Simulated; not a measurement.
# Na2MgC2O5, a composed functional: a self-consistent calculation at fixed positions

Program: an electronic-structure code (development build), plane waves with its own PAW datasets. The cell is a crystal's, with a point defect. It was generated, and needn't be a real material.

## Input

Lengths are in Å, energies in eV and positions fractional. Keys for the starting density, mixing and convergence are left out.

```yaml
crystal:
  lattice:
    - [2.468738, 4.282131, -0.003038]
    - [-2.477584, 4.287238, -0.00377]
    - [0.003759, -2.860803, 5.474732]
  atoms:
    - { symbol: Na, position: [0.195584, 0.201767, 0.603408] }
    - { symbol: Na, position: [0.803049, 0.806306, 0.390828] }
    - { symbol: Mg, position: [0.991949, 0.020998, 0.006045] }
    - { symbol: C, position: [0.586896, 0.589018, 0.758579] }
    - { symbol: C, position: [0.400249, 0.418848, 0.221004] }
    - { symbol: O, position: [0.790077, 0.302692, 0.772513] }
    - { symbol: O, position: [0.668238, 0.80451, 0.763886] }
    - { symbol: O, position: [0.307301, 0.669074, 0.762032] }
    - { symbol: O, position: [0.180965, 0.697182, 0.207425] }
    - { symbol: O, position: [0.32812, 0.191263, 0.229595] }
kpoints:
  mp_grid: { grid: [4, 4, 4], shift: [0.0, 0.5, 0.5] }
magnetization:
  spin_polarized: false
scf:
  occupations: { method: fermi_dirac }
  lower_state_search: "off"
hamiltonian:
  pseudopotentials: { kind: paw }
  xc:
    exchange: { pbe: { weight: 1.0, kappa: 0.722, mu: 0.2398 } }
    correlation: lda
total_charge: 2
basis:
  ecutwfc: 420
```

## Result

- Free energy: -8344.9209 eV per cell, -834.4921 eV per atom (its zero depends on the PAW datasets)
- Energy extrapolated to zero smearing: -8344.8115 eV per cell
- Valence electrons: 64
- k-points at the start of the run: 32
- Spin: not polarised

Electrons near each atom are the smooth valence density's integral over a sphere (radii in Å: Na 1.40, Mg 1.40, C 1.06, O 0.95). The spheres may overlap, only waves up to 11 Å⁻¹ are summed, and the values aren't ionic charges.

| Atom | Electrons |
|---|---|
| Na 1 | 8.27 |
| Na 2 | 8.25 |
| Mg 3 | 9.27 |
| C 4 | 6.06 |
| C 5 | 4.66 |
| O 6 | 5.92 |
| O 7 | 5.87 |
| O 8 | 5.95 |
| O 9 | 5.87 |
| O 10 | 5.76 |

Long-wave Fourier components of the smooth valence density, as its integral over the cell times exp(-iG·r), in electrons:

| h k l | d, Å | Re | Im |
|---|---|---|---|
| 0 0 1 | 5.473 | 0.69 | 5.37 |
| 0 1 0 | 4.147 | 5.90 | 3.52 |
| 1 1 -1 | 4.147 | 0.84 | -5.51 |
| 1 0 0 | 4.141 | 5.01 | -4.35 |
| 0 1 -1 | 3.802 | 1.47 | 2.90 |
| 1 0 -1 | 3.796 | 11.0 | 2.24 |
| 1 1 0 | 3.796 | 1.21 | 0.92 |
| 1 1 -2 | 2.966 | 5.61 | -1.27 |
| 0 1 1 | 2.963 | 4.65 | -2.92 |
| 1 0 1 | 2.962 | -2.78 | -3.22 |
| 0 0 2 | 2.736 | -13.6 | -1.51 |
| 0 1 -2 | 2.608 | 23.0 | -4.66 |
| 1 0 -2 | 2.606 | 29.0 | 3.87 |
| 1 1 1 | 2.604 | 28.5 | 4.33 |

This state isn't known to be the ground state.
